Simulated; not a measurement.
# OsRbTe2, r2SCAN: a self-consistent calculation at fixed positions

Program: an electronic-structure code (development build), plane waves with its own PAW datasets. The cell is a known structure type with other elements put in, then strained and with its atoms displaced. It was generated, and needn't be a real material.

## Input

Lengths are in Å, energies in eV and positions fractional. Keys for the starting density, mixing and convergence are left out.

```yaml
crystal:
  lattice:
    - [4.54552, -0.07309, -0.04914]
    - [-2.336058, 3.960135, -0.00364]
    - [-2.383072, 1.285271, 8.55957]
  atoms:
    - { symbol: Os, position: [0.032748, 0.028199, 0.979942] }
    - { symbol: Rb, position: [0.514288, 0.422312, 0.532332] }
    - { symbol: Te, position: [0.237495, 0.718228, 0.782655] }
    - { symbol: Te, position: [0.748203, 0.297441, 0.199552] }
kpoints:
  mp_grid: { grid: [5, 5, 2], shift: [0.5, 0.0, 0.0] }
magnetization:
  spin_polarized: false
scf:
  occupations: { method: fermi_dirac }
  lower_state_search: "off"
hamiltonian:
  pseudopotentials: { kind: paw }
  xc: r2scan
basis:
  ecutwfc: 500
```

## Result

- Free energy: -28662.9025 eV per cell, -7165.7256 eV per atom (its zero depends on the PAW datasets)
- Energy extrapolated to zero smearing: -28662.8062 eV per cell
- Valence electrons: 57
- k-points at the start of the run: 26
- Spin: not polarised

Electrons near each atom are the smooth valence density's integral over a sphere (radii in Å: Os 1.40, Rb 1.40, Te 1.40). The spheres may overlap, only waves up to 11 Å⁻¹ are summed, and the values aren't ionic charges.

| Atom | Electrons |
|---|---|
| Os 1 | 14.14 |
| Rb 2 | 7.48 |
| Te 3 | 14.02 |
| Te 4 | 13.94 |

Long-wave Fourier components of the smooth valence density, as its integral over the cell times exp(-iG·r), in electrons:

| h k l | d, Å | Re | Im |
|---|---|---|---|
| 0 0 1 | 8.542 | 14.7 | 3.88 |
| 0 0 2 | 4.271 | -3.92 | -1.68 |
| 1 -1 -1 | 3.947 | 4.99 | 0.27 |
| 0 1 0 | 3.885 | 0.62 | -4.24 |
| 1 0 0 | 3.819 | 6.24 | -1.77 |
| 1 -1 0 | 3.795 | -6.32 | -5.31 |
| 1 0 -1 | 3.738 | -5.72 | -2.75 |
| 0 1 1 | 3.735 | -6.24 | 0.77 |
| 1 -1 -2 | 3.403 | 34.2 | -4.01 |
| 0 1 -1 | 3.367 | 31.1 | -1.86 |
| 1 0 1 | 3.280 | 33.7 | -0.13 |
| 1 0 -2 | 3.131 | -5.93 | -4.86 |
| 1 -1 1 | 3.130 | -2.51 | 2.67 |
| 0 1 2 | 3.093 | -0.15 | -0.01 |

This state isn't known to be the ground state.
